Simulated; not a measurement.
# NO2AlH4, a composed functional: a self-consistent calculation at fixed positions

Program: an electronic-structure code (development build), plane waves with its own PAW datasets. The system is an isolated atom, molecule or cluster in a periodic box.

## Input

Lengths are in Å, energies in eV and positions fractional. Keys for the starting density, mixing and convergence are left out.

```yaml
crystal:
  lattice:
    - [12.881972, 0.0, 0.0]
    - [0.0, 15.123992, 0.0]
    - [0.0, 0.0, 12.458659]
  atoms:
    - { symbol: "N", position: [0.561583792, 0.655067389, 0.483998903] }
    - { symbol: O, position: [0.605235102, 0.570798553, 0.50060488] }
    - { symbol: O, position: [0.557671412, 0.514582985, 0.440236902] }
    - { symbol: Al, position: [0.478580538, 0.43544085, 0.521770544] }
    - { symbol: H, position: [0.580369123, 0.663756067, 0.408177998] }
    - { symbol: H, position: [0.48836969, 0.645144499, 0.489904854] }
    - { symbol: H, position: [0.394764898, 0.476511505, 0.591822002] }
    - { symbol: H, position: [0.496427585, 0.336243933, 0.50980458] }
kpoints:
  mp_grid: { grid: [1, 1, 1], shift: [0, 0, 0] }
magnetization:
  spin_polarized: false
scf:
  occupations: { method: fermi_dirac }
hamiltonian:
  pseudopotentials: { kind: paw }
  xc: { exchange: pbesol, correlation: pbesol, exx: { coeff: 0.331 } }
basis:
  ecutwfc: 420
```

## Result

- Free energy: -2094.6037 eV per cell, -261.8255 eV per atom (its zero depends on the PAW datasets)
- Valence electrons: 24
- k-points at the start of the run: 1
- Spin: not polarised

Electrons near each atom are the smooth valence density's integral over a sphere (radii in Å: N 1.02, O 0.95, Al 1.40, H 0.66). The spheres may overlap, only waves up to 11 Å⁻¹ are summed, and the values aren't ionic charges.

| Atom | Electrons |
|---|---|
| N 1 | 5.61 |
| O 2 | 6.13 |
| O 3 | 6.04 |
| Al 4 | 2.55 |
| H 5 | 1.04 |
| H 6 | 1.09 |
| H 7 | 0.71 |
| H 8 | 0.70 |

Long-wave Fourier components of the smooth valence density, as its integral over the cell times exp(-iG·r), in electrons:

| h k l | d, Å | Re | Im |
|---|---|---|---|
| 0 1 0 | 15.124 | -19.1 | 6.78 |
| 1 0 0 | 12.882 | -20.9 | 7.14 |
| 0 0 1 | 12.459 | -22.5 | -2.22 |
| 1 1 0 | 9.807 | 12.7 | -11.4 |
| 1 -1 0 | 9.807 | 20.4 | 0.04 |
| 0 1 1 | 9.616 | 19.1 | -4.69 |
| 0 1 -1 | 9.616 | 16.6 | -8.37 |
| 1 0 1 | 8.956 | 21.2 | -4.79 |
| 1 0 -1 | 8.956 | 18.0 | -9.00 |
| 1 1 1 | 7.706 | -14.3 | 9.52 |
| 1 1 -1 | 7.706 | -9.29 | 12.6 |
| 1 -1 1 | 7.706 | -19.4 | -2.04 |
| 1 -1 -1 | 7.706 | -18.8 | 2.02 |
| 0 2 0 | 7.562 | 8.82 | -8.92 |

This state isn't known to be the ground state.
